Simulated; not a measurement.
# S10Mn2, PBE: a self-consistent calculation at fixed positions

Program: an electronic-structure code (development build), plane waves with its own PAW datasets. The cell is a known structure type with other elements put in, then strained and with its atoms displaced. It was generated, and needn't be a real material.

## Input

Lengths are in Å, energies in eV and positions fractional. Keys for the starting density, mixing and convergence are left out.

```yaml
crystal:
  lattice:
    - [3.250201, 4.969779, 0.022707]
    - [3.239952, -4.963069, -0.005817]
    - [-0.02196, -0.024276, -8.435638]
  atoms:
    - { symbol: S, position: [0.335451, 0.666738, 0.74608] }
    - { symbol: S, position: [0.634575, 0.347848, 0.248138] }
    - { symbol: S, position: [0.240058, 0.764363, 0.938499] }
    - { symbol: S, position: [0.751792, 0.24823, 0.457162] }
    - { symbol: S, position: [0.699533, 0.226661, 0.075636] }
    - { symbol: S, position: [0.247464, 0.748796, 0.568013] }
    - { symbol: Mn, position: [0.033774, 0.002276, 0.99592] }
    - { symbol: Mn, position: [0.021349, 0.009344, 0.52463] }
    - { symbol: S, position: [0.721038, 0.805354, 0.76504] }
    - { symbol: S, position: [0.248774, 0.204459, 0.256575] }
    - { symbol: S, position: [0.794129, 0.747793, 0.229745] }
    - { symbol: S, position: [0.205365, 0.287546, 0.730189] }
kpoints:
  mp_grid: { grid: [4, 4, 2], shift: [0.0, 0.5, 0.0] }
magnetization:
  spin_polarized: false
scf:
  occupations: { method: fermi_dirac }
  lower_state_search: "off"
hamiltonian:
  pseudopotentials: { kind: paw }
  xc: pbe
basis:
  ecutwfc: 420
```

## Result

- Free energy: -16809.3486 eV per cell, -1400.7791 eV per atom (its zero depends on the PAW datasets)
- Energy extrapolated to zero smearing: -16809.0909 eV per cell
- Valence electrons: 90
- k-points at the start of the run: 16
- Spin: not polarised

Electrons near each atom are the smooth valence density's integral over a sphere (radii in Å: S 1.32, Mn 1.40). The spheres may overlap, only waves up to 11 Å⁻¹ are summed, and the values aren't ionic charges.

| Atom | Electrons |
|---|---|
| S 1 | 6.77 |
| S 2 | 6.37 |
| S 3 | 5.65 |
| S 4 | 5.31 |
| S 5 | 5.83 |
| S 6 | 5.91 |
| Mn 7 | 14.15 |
| Mn 8 | 14.13 |
| S 9 | 5.31 |
| S 10 | 5.31 |
| S 11 | 5.22 |
| S 12 | 5.41 |

Long-wave Fourier components of the smooth valence density, as its integral over the cell times exp(-iG·r), in electrons:

| h k l | d, Å | Re | Im |
|---|---|---|---|
| 0 0 1 | 8.435 | 0.07 | 2.87 |
| 1 0 0 | 5.438 | 21.2 | -5.23 |
| 0 1 0 | 5.428 | 24.2 | -0.67 |
| 1 -1 0 | 4.966 | 20.7 | -3.40 |
| 1 0 -1 | 4.586 | -13.7 | -2.65 |
| 0 1 -1 | 4.567 | 13.7 | 0.78 |
| 0 1 1 | 4.562 | -11.3 | 4.21 |
| 1 0 1 | 4.555 | 11.4 | 2.90 |
| 1 -1 -1 | 4.290 | 13.4 | -3.30 |
| 1 -1 1 | 4.269 | -12.2 | -2.83 |
| 0 0 2 | 4.218 | 11.9 | -5.74 |
| 1 0 -2 | 3.345 | 23.0 | -0.94 |
| 0 1 -2 | 3.332 | 24.8 | 1.20 |
| 0 1 2 | 3.329 | 22.6 | -3.44 |

This state isn't known to be the ground state.
